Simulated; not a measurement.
# ReCl, a composed functional: a self-consistent calculation at fixed positions

Program: an electronic-structure code (development build), plane waves with its own PAW datasets. The cell is a known structure type with other elements put in, at an estimated volume. It was generated, and needn't be a real material.

## Input

Lengths are in Å, energies in eV and positions fractional. Keys for the starting density, mixing and convergence are left out.

```yaml
crystal:
  lattice:
    - [0.0, 2.77253078, 2.77253078]
    - [2.77253078, 0.0, 2.77253078]
    - [2.77253078, 2.77253078, 0.0]
  atoms:
    - { symbol: Re, position: [0.5, 0.5, 0.5] }
    - { symbol: Cl, position: [0.0, 0.0, 0.0] }
kpoints:
  mp_grid: { grid: [6, 6, 6], shift: [0.0, 0.0, 0.0] }
magnetization:
  spin_polarized: false
scf:
  occupations: { method: fermi_dirac }
  lower_state_search: "off"
hamiltonian:
  pseudopotentials: { kind: paw }
  xc:
    exchange: { pbe: { weight: 1.0, kappa: 1.03, mu: 0.1894 } }
    correlation: { pbe: { weight: 1.0, beta: 0.0755 } }
basis:
  ecutwfc: 420
```

## Result

- Free energy: -11890.3768 eV per cell, -5945.1884 eV per atom (its zero depends on the PAW datasets)
- Energy extrapolated to zero smearing: -11890.2691 eV per cell
- Valence electrons: 22
- k-points at the start of the run: 16
- Spin: not polarised

Electrons near each atom are the smooth valence density's integral over a sphere (radii in Å: Re 1.40, Cl 1.28). The spheres may overlap, only waves up to 11 Å⁻¹ are summed, and the values aren't ionic charges.

| Atom | Electrons |
|---|---|
| Re 1 | 13.11 |
| Cl 2 | 6.17 |

Long-wave Fourier components of the smooth valence density, as its integral over the cell times exp(-iG·r), in electrons:

| h k l | d, Å | Re | Im |
|---|---|---|---|
| 0 0 1 | 3.201 | -5.04 | 0.00 |
| 0 1 0 | 3.201 | -5.04 | 0.00 |
| 1 0 0 | 3.201 | -5.04 | 0.00 |
| 1 1 1 | 3.201 | -5.04 | 0.00 |
| 0 1 1 | 2.772 | 10.5 | 0.00 |
| 1 0 1 | 2.772 | 10.5 | 0.00 |
| 1 1 0 | 2.772 | 10.5 | 0.00 |
| 0 1 -1 | 1.960 | 5.75 | 0.00 |
| 1 0 -1 | 1.960 | 5.75 | 0.00 |
| 1 1 2 | 1.960 | 5.75 | 0.00 |
| 1 2 1 | 1.960 | 5.75 | 0.00 |
| 1 -1 0 | 1.960 | 5.75 | 0.00 |
| 2 1 1 | 1.960 | 5.75 | 0.00 |
| 0 1 2 | 1.672 | -2.55 | 0.00 |

This state isn't known to be the ground state.
